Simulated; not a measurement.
# CH, PBE: a self-consistent calculation at fixed positions

Program: an electronic-structure code (development build), plane waves with its own PAW datasets. The cell is a known structure type with other elements put in, at an estimated volume. It was generated, and needn't be a real material.

## Input

Lengths are in Å, energies in eV and positions fractional. Keys for the starting density, mixing and convergence are left out.

```yaml
crystal:
  lattice:
    - [0.0, 2.051179, 2.051179]
    - [2.051179, 0.0, 2.051179]
    - [2.051179, 2.051179, 0.0]
  atoms:
    - { symbol: C, position: [0.0, 0.0, 0.0] }
    - { symbol: H, position: [0.5, 0.5, 0.5] }
kpoints:
  mp_grid: { grid: [7, 7, 7], shift: [0.0, 0.0, 0.0] }
magnetization:
  spin_polarized: false
scf:
  occupations: { method: gaussian, width: 0.0438 }
  lower_state_search: "off"
hamiltonian:
  pseudopotentials: { kind: paw }
  xc: pbe
basis:
  ecutwfc: 420
```

## Result

- Free energy: -260.3747 eV per cell, -130.1874 eV per atom (its zero depends on the PAW datasets)
- Energy extrapolated to zero smearing: -260.3739 eV per cell
- Valence electrons: 5
- k-points at the start of the run: 20
- Spin: not polarised

Electrons near each atom are the smooth valence density's integral over a sphere (radii in Å: C 1.06, H 0.66). The spheres may overlap, only waves up to 11 Å⁻¹ are summed, and the values aren't ionic charges.

| Atom | Electrons |
|---|---|
| C 1 | 2.96 |
| H 2 | 0.44 |

Long-wave Fourier components of the smooth valence density, as the integral over the cell of the density times exp(-iG·r), in electrons:

| h k l | d, Å | Re | Im |
|---|---|---|---|
| 0 0 1 | 2.369 | 1.05 | 0.00 |
| 0 1 0 | 2.369 | 1.05 | 0.00 |
| 1 0 0 | 2.369 | 1.05 | 0.00 |
| 1 1 1 | 2.369 | 1.05 | 0.00 |
| 0 1 1 | 2.051 | 1.39 | 0.00 |
| 1 0 1 | 2.051 | 1.39 | 0.00 |
| 1 1 0 | 2.051 | 1.39 | 0.00 |
| 0 1 -1 | 1.450 | 0.49 | 0.00 |
| 1 0 -1 | 1.450 | 0.49 | 0.00 |
| 1 1 2 | 1.450 | 0.49 | 0.00 |
| 1 2 1 | 1.450 | 0.49 | 0.00 |
| 1 -1 0 | 1.450 | 0.49 | 0.00 |
| 2 1 1 | 1.450 | 0.49 | 0.00 |
| 0 1 2 | 1.237 | 0.06 | 0.00 |

This state isn't known to be the ground state.
